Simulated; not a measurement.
# Pt2DySi2, PBE: a self-consistent calculation at fixed positions

Program: an electronic-structure code (development build), plane waves with its own PAW datasets. The cell is strained, with displaced atoms. It was generated, and needn't be a real material.

## Input

Lengths are in Å, energies in eV and positions fractional. Keys for the starting density, mixing and convergence are left out.

```yaml
crystal:
  lattice:
    - [0.000821, 4.047106, -0.026038]
    - [4.010457, 0.000821, -0.018277]
    - [2.027231, 2.054724, -4.773526]
  atoms:
    - { symbol: Pt, position: [0.779496, 0.242266, 0.48834] }
    - { symbol: Pt, position: [0.256198, 0.747241, 0.510911] }
    - { symbol: Dy, position: [0.976015, 0.006169, 0.016025] }
    - { symbol: Si, position: [0.34813, 0.323101, 0.270765] }
    - { symbol: Si, position: [0.604609, 0.648194, 0.732067] }
kpoints:
  mp_grid: { grid: [5, 5, 4], shift: [0.0, 0.0, 0.0] }
magnetization:
  spin_polarized: true
scf:
  occupations: { method: fermi_dirac }
hamiltonian:
  pseudopotentials: { kind: paw }
  xc: pbe
basis:
  ecutwfc: 420
```

## Result

- Free energy: -36925.5597 eV per cell, -7385.1119 eV per atom (its zero depends on the PAW datasets)
- Energy extrapolated to zero smearing: -36925.4645 eV per cell
- Valence electrons: 64
- k-points at the start of the run: 51
- Spin: collinear
- Total spin moment of the cell: about 4.7 μB

Electrons near each atom are the smooth valence density's integral over a sphere (radii in Å: Pt 1.40, Dy 1.40, Si 1.40). The spheres may overlap, only waves up to 11 Å⁻¹ are summed, and the values aren't ionic charges. The spin moments are the program's own, from other spheres that don't overlap.

| Atom | Electrons | Spin moment, μB |
|---|---|---|
| Pt 1 | 17.71 | 0.01 |
| Pt 2 | 17.72 | 0.01 |
| Dy 3 | 17.92 | 4.68 |
| Si 4 | 4.69 | 0.00 |
| Si 5 | 4.51 | 0.00 |

Long-wave Fourier components of the smooth valence density, as its integral over the cell times exp(-iG·r), in electrons:

| h k l | d, Å | Re | Im |
|---|---|---|---|
| 0 0 1 | 4.751 | -13.5 | -1.70 |
| 1 0 1 | 3.741 | 12.2 | 0.42 |
| 0 1 1 | 3.707 | 9.24 | -2.33 |
| 1 0 0 | 3.706 | 13.7 | 1.59 |
| 0 1 0 | 3.683 | 12.9 | -0.72 |
| 1 1 1 | 2.849 | -6.78 | 2.24 |
| 1 -1 0 | 2.848 | -6.74 | 5.43 |
| 1 0 2 | 2.510 | 10.6 | -0.27 |
| 0 1 2 | 2.497 | 14.1 | -2.41 |
| 1 0 -1 | 2.479 | 8.75 | 3.14 |
| 0 1 -1 | 2.475 | 12.7 | 0.80 |
| 1 1 2 | 2.460 | 28.0 | -2.31 |
| 1 -1 1 | 2.446 | 27.4 | -1.61 |
| 1 -1 -1 | 2.440 | 27.1 | 0.47 |

This state isn't known to be the ground state. An open f shell has many self-consistent states, and a run often ends in a higher one.
